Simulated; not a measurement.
# Ho2Cu2As2, a composed functional: a self-consistent calculation at fixed positions

Program: an electronic-structure code (development build), plane waves with its own PAW datasets. The cell is a known structure type with other elements put in, at an estimated volume. It was generated, and needn't be a real material.

## Input

Lengths are in Å, energies in eV and positions fractional. Keys for the starting density, mixing and convergence are left out.

```yaml
crystal:
  lattice:
    - [4.249884, 0.0, 0.0]
    - [-2.124942, 3.680509, 0.0]
    - [0.0, 0.0, 7.780038]
  atoms:
    - { symbol: Ho, position: [0.0, 0.0, 0.0] }
    - { symbol: Ho, position: [0.0, 0.0, 0.5] }
    - { symbol: Cu, position: [0.3333, 0.6667, 0.75] }
    - { symbol: Cu, position: [0.6666, 0.3333, 0.25] }
    - { symbol: As, position: [0.3333, 0.6667, 0.25] }
    - { symbol: As, position: [0.6666, 0.3333, 0.75] }
kpoints:
  mp_grid: { grid: [5, 5, 3], shift: [0.0, 0.0, 0.5] }
magnetization:
  spin_polarized: false
scf:
  occupations: { method: fermi_dirac, width: 0.1044 }
  lower_state_search: "off"
hamiltonian:
  pseudopotentials: { kind: paw }
  xc:
    exchange: { pbe: { weight: 1.0, kappa: 0.523, mu: 0.1292 } }
    correlation: lda
basis:
  ecutwfc: 420
```

## Result

- Free energy: -45473.6636 eV per cell, -7578.9439 eV per atom (its zero depends on the PAW datasets)
- Energy extrapolated to zero smearing: -45472.9164 eV per cell
- Valence electrons: 110
- k-points at the start of the run: 18
- Spin: not polarised

Electrons near each atom are the smooth valence density's integral over a sphere (radii in Å: Ho 1.40, Cu 1.40, As 1.40). The spheres may overlap, only waves up to 11 Å⁻¹ are summed, and the values aren't ionic charges.

| Atom | Electrons |
|---|---|
| Ho 1 | 19.00 |
| Ho 2 | 19.00 |
| Cu 3 | 18.66 |
| Cu 4 | 18.66 |
| As 5 | 14.30 |
| As 6 | 14.30 |

Long-wave Fourier components of the smooth valence density, as its integral over the cell times exp(-iG·r), in electrons:

| h k l | d, Å | Re | Im |
|---|---|---|---|
| 0 0 2 | 3.890 | -23.9 | 0.00 |
| 0 1 0 | 3.680 | 3.52 | 0.00 |
| 1 0 0 | 3.680 | 3.50 | -0.01 |
| 1 -1 0 | 3.680 | 3.50 | -0.01 |
| 0 1 1 | 3.327 | -7.69 | 0.00 |
| 0 1 -1 | 3.327 | 7.69 | 0.00 |
| 1 0 1 | 3.327 | 7.68 | 0.00 |
| 1 0 -1 | 3.327 | -7.68 | 0.00 |
| 1 -1 1 | 3.327 | -7.68 | 0.00 |
| 1 -1 -1 | 3.327 | 7.68 | 0.00 |
| 0 1 2 | 2.674 | 48.1 | 0.00 |
| 0 1 -2 | 2.674 | 48.1 | 0.00 |
| 1 0 2 | 2.674 | 48.1 | 0.01 |
| 1 0 -2 | 2.674 | 48.1 | 0.01 |

This state isn't known to be the ground state.
